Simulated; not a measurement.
# Cu8Ge4O16, r2SCAN +U: a self-consistent calculation at fixed positions

Program: an electronic-structure code (development build), plane waves with its own PAW datasets. The cell is a crystal's, with a point defect. It was generated, and needn't be a real material. It carries a charge of +2 e.

## Input

Lengths are in Å, energies in eV and positions fractional. Keys for the starting density, mixing and convergence are left out.

```yaml
crystal:
  lattice:
    - [-2.798592, 8.356031, 4.690136]
    - [5.579806, 0.013953, -0.035265]
    - [2.826498, 2.800652, -4.700862]
  atoms:
    - { symbol: Cu, position: [0.441375, 0.657649, 0.178815], spin: 1.0 }
    - { symbol: Cu, position: [0.940173, 0.630776, 0.649289], spin: 1.0 }
    - { symbol: Cu, position: [0.194802, 0.633262, 0.439156], spin: 1.0 }
    - { symbol: Cu, position: [0.693453, 0.640677, 0.931354], spin: 1.0 }
    - { symbol: Ge, position: [0.194765, 0.638401, 0.929077], spin: 0.0 }
    - { symbol: Cu, position: [0.683301, 0.59443, 0.426212], spin: 1.0 }
    - { symbol: Cu, position: [0.183608, 0.114433, 0.456566], spin: 1.0 }
    - { symbol: Cu, position: [0.718476, 0.166235, 0.957557], spin: 1.0 }
    - { symbol: Ge, position: [0.012806, 0.984615, 0.977275], spin: 0.0 }
    - { symbol: Cu, position: [0.498322, 0.021126, 0.465327], spin: 1.0 }
    - { symbol: Ge, position: [0.36784, 0.230899, 0.872015], spin: 0.0 }
    - { symbol: Ge, position: [0.871443, 0.242578, 0.404758], spin: 0.0 }
    - { symbol: O, position: [0.296251, 0.377113, 0.613863], spin: 0.0 }
    - { symbol: O, position: [0.807349, 0.33824, 0.107635], spin: 0.0 }
    - { symbol: O, position: [0.043705, 0.395896, 0.824538], spin: 0.0 }
    - { symbol: O, position: [0.560248, 0.43674, 0.301135], spin: 0.0 }
    - { symbol: O, position: [0.076091, 0.353485, 0.33194], spin: 0.0 }
    - { symbol: O, position: [0.556864, 0.369456, 0.845152], spin: 0.0 }
    - { symbol: O, position: [0.045039, 0.846127, 0.834144], spin: 0.0 }
    - { symbol: O, position: [0.578791, 0.879562, 0.328315], spin: 0.0 }
    - { symbol: O, position: [0.068848, 0.89556, 0.333978], spin: 0.0 }
    - { symbol: O, position: [0.563003, 0.913022, 0.749493], spin: 0.0 }
    - { symbol: O, position: [0.311114, 0.418046, 0.037248], spin: 0.0 }
    - { symbol: O, position: [0.812401, 0.440641, 0.562877], spin: 0.0 }
    - { symbol: O, position: [0.29982, 0.885903, 0.532399], spin: 0.0 }
    - { symbol: O, position: [0.840998, 0.903775, 0.056266], spin: 0.0 }
    - { symbol: O, position: [0.307658, 0.869063, 0.044076], spin: 0.0 }
    - { symbol: O, position: [0.822335, 0.879943, 0.54389], spin: 0.0 }
kpoints:
  mp_grid: { grid: [2, 4, 4], shift: [0.5, 0.5, 0.5] }
magnetization:
  spin_polarized: true
scf:
  occupations: { method: fermi_dirac, width: 0.0269 }
  lower_state_search: full
hamiltonian:
  pseudopotentials: { kind: paw }
  xc: r2scan
  hubbard:
    projectors: all-electron-ortho-atomic
    sites: [{ species: Cu, l: d, u_eff: 3.11 }]
total_charge: 2
basis:
  ecutwfc: 500
```

## Result

- Free energy: -79352.8389 eV per cell, -2834.0300 eV per atom (its zero depends on the PAW datasets)
- Energy extrapolated to zero smearing: -79352.8340 eV per cell
- Valence electrons: 302
- k-points at the start of the run: 16
- Spin: collinear

Electrons near each atom are the smooth valence density's integral over a sphere (radii in Å: Cu 1.40, Ge 1.40, O 0.95). The spheres may overlap, only waves up to 11 Å⁻¹ are summed, and the values aren't ionic charges. The spin moments are the program's own, from other spheres that don't overlap.

| Atom | Electrons | Spin moment, μB |
|---|---|---|
| Cu 1 | 19.16 | 0.61 |
| Cu 2 | 20.27 | -0.65 |
| Cu 3 | 19.41 | 0.66 |
| Cu 4 | 18.41 | 0.68 |
| Ge 5 | 13.74 | 0.00 |
| Cu 6 | 20.22 | 0.49 |
| Cu 7 | 19.69 | 0.60 |
| Cu 8 | 19.23 | -0.69 |
| Ge 9 | 15.01 | 0.00 |
| Cu 10 | 19.87 | -0.78 |
| Ge 11 | 14.84 | 0.00 |
| Ge 12 | 13.98 | 0.00 |
| O 13 | 5.93 | 0.07 |
| O 14 | 5.90 | -0.05 |
| O 15 | 5.75 | -0.04 |
| O 16 | 5.82 | -0.02 |
| O 17 | 5.70 | 0.10 |
| O 18 | 5.68 | -0.03 |
| O 19 | 6.02 | -0.02 |
| O 20 | 5.63 | -0.31 |
| O 21 | 5.70 | 0.11 |
| O 22 | 5.60 | -0.50 |
| O 23 | 5.77 | 0.04 |
| O 24 | 5.96 | -0.04 |
| O 25 | 5.73 | 0.00 |
| O 26 | 5.77 | -0.02 |
| O 27 | 5.88 | 0.03 |
| O 28 | 5.77 | -0.04 |

Long-wave Fourier components of the smooth valence density, as the integral over the cell of the density times exp(-iG·r), in electrons:

| h k l | d, Å | Re | Im |
|---|---|---|---|
| 1 0 0 | 9.576 | -1.74 | 4.14 |
| 0 0 1 | 5.451 | -15.6 | -3.36 |
| 0 1 1 | 4.846 | 2.62 | -6.12 |
| 1 -1 -1 | 4.819 | -16.1 | 18.8 |
| 1 -1 0 | 4.800 | -3.55 | -8.87 |
| 1 0 1 | 4.796 | -17.1 | 33.2 |
| 2 0 0 | 4.788 | -20.7 | -15.9 |
| 0 1 0 | 4.766 | -13.5 | 22.1 |
| 1 0 -1 | 4.680 | -4.22 | -3.69 |
| 1 1 1 | 3.955 | 9.19 | -5.78 |
| 2 -1 0 | 3.935 | 9.41 | -5.25 |
| 2 -1 -1 | 3.913 | -11.5 | 1.41 |
| 1 1 0 | 3.879 | 4.08 | -9.93 |
| 2 0 1 | 3.649 | -12.2 | 6.93 |

This state isn't known to be the ground state.
